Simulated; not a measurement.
# Zr2B4, a composed functional: a self-consistent calculation at fixed positions

Program: an electronic-structure code (development build), plane waves with its own PAW datasets. The cell is a known structure type with other elements put in, at an estimated volume, with no exact symmetry. It was generated, and needn't be a real material.

## Input

Lengths are in Å, energies in eV and positions fractional. Keys for the starting density, mixing and convergence are left out.

```yaml
crystal:
  lattice:
    - [1.65236284, 2.78913069, -3.71085319]
    - [-1.70829053, 2.79692612, -0.0190343]
    - [1.6939702, 2.76416263, 3.71011704]
  atoms:
    - { symbol: Zr, position: [0.017719, 0.956442, 0.02709] }
    - { symbol: Zr, position: [0.516376, 0.960664, 0.516695] }
    - { symbol: B, position: [0.424067, 0.360994, 0.898691] }
    - { symbol: B, position: [0.902161, 0.356386, 0.409859] }
    - { symbol: B, position: [0.102769, 0.62164, 0.589785] }
    - { symbol: B, position: [0.61838, 0.63181, 0.086849] }
kpoints:
  mp_grid: { grid: [4, 6, 4], shift: [0.5, 0.0, 0.5] }
magnetization:
  spin_polarized: false
scf:
  occupations: { method: fermi_dirac, width: 0.0101 }
  lower_state_search: "off"
hamiltonian:
  pseudopotentials: { kind: paw }
  xc:
    exchange: { pbe: { weight: 1.0, kappa: 0.459, mu: 0.1988 } }
    correlation: pbe
basis:
  ecutwfc: 420
```

## Result

- Free energy: -8947.0226 eV per cell, -1491.1704 eV per atom (its zero depends on the PAW datasets)
- Energy extrapolated to zero smearing: -8947.0225 eV per cell
- Valence electrons: 36
- k-points at the start of the run: 48
- Spin: not polarised

Electrons near each atom are the smooth valence density's integral over a sphere (radii in Å: Zr 1.40, B 1.15). The spheres may overlap, only waves up to 11 Å⁻¹ are summed, and the values aren't ionic charges.

| Atom | Electrons |
|---|---|
| Zr 1 | 10.11 |
| Zr 2 | 10.13 |
| B 3 | 2.96 |
| B 4 | 3.02 |
| B 5 | 2.96 |
| B 6 | 3.02 |

Long-wave Fourier components of the smooth valence density, as its integral over the cell times exp(-iG·r), in electrons:

| h k l | d, Å | Re | Im |
|---|---|---|---|
| 0 0 1 | 4.558 | -0.15 | -0.40 |
| 1 0 0 | 4.532 | -0.03 | 0.36 |
| 1 0 -1 | 3.710 | 7.57 | 1.19 |
| 1 1 0 | 3.007 | -0.02 | 0.05 |
| 0 1 1 | 2.982 | 0.15 | -0.21 |
| 0 1 0 | 2.906 | 7.36 | 2.79 |
| 1 0 1 | 2.875 | 8.94 | -2.63 |
| 1 1 1 | 2.787 | 8.45 | 0.19 |
| 1 1 -1 | 2.303 | 9.86 | 2.20 |
| 0 0 2 | 2.279 | 8.87 | -2.09 |
| 1 0 -2 | 2.277 | 0.01 | 0.73 |
| 1 -1 -1 | 2.274 | 9.94 | -2.11 |
| 2 0 -1 | 2.267 | 0.01 | -0.15 |
| 2 0 0 | 2.266 | 8.61 | -1.82 |

This state isn't known to be the ground state.
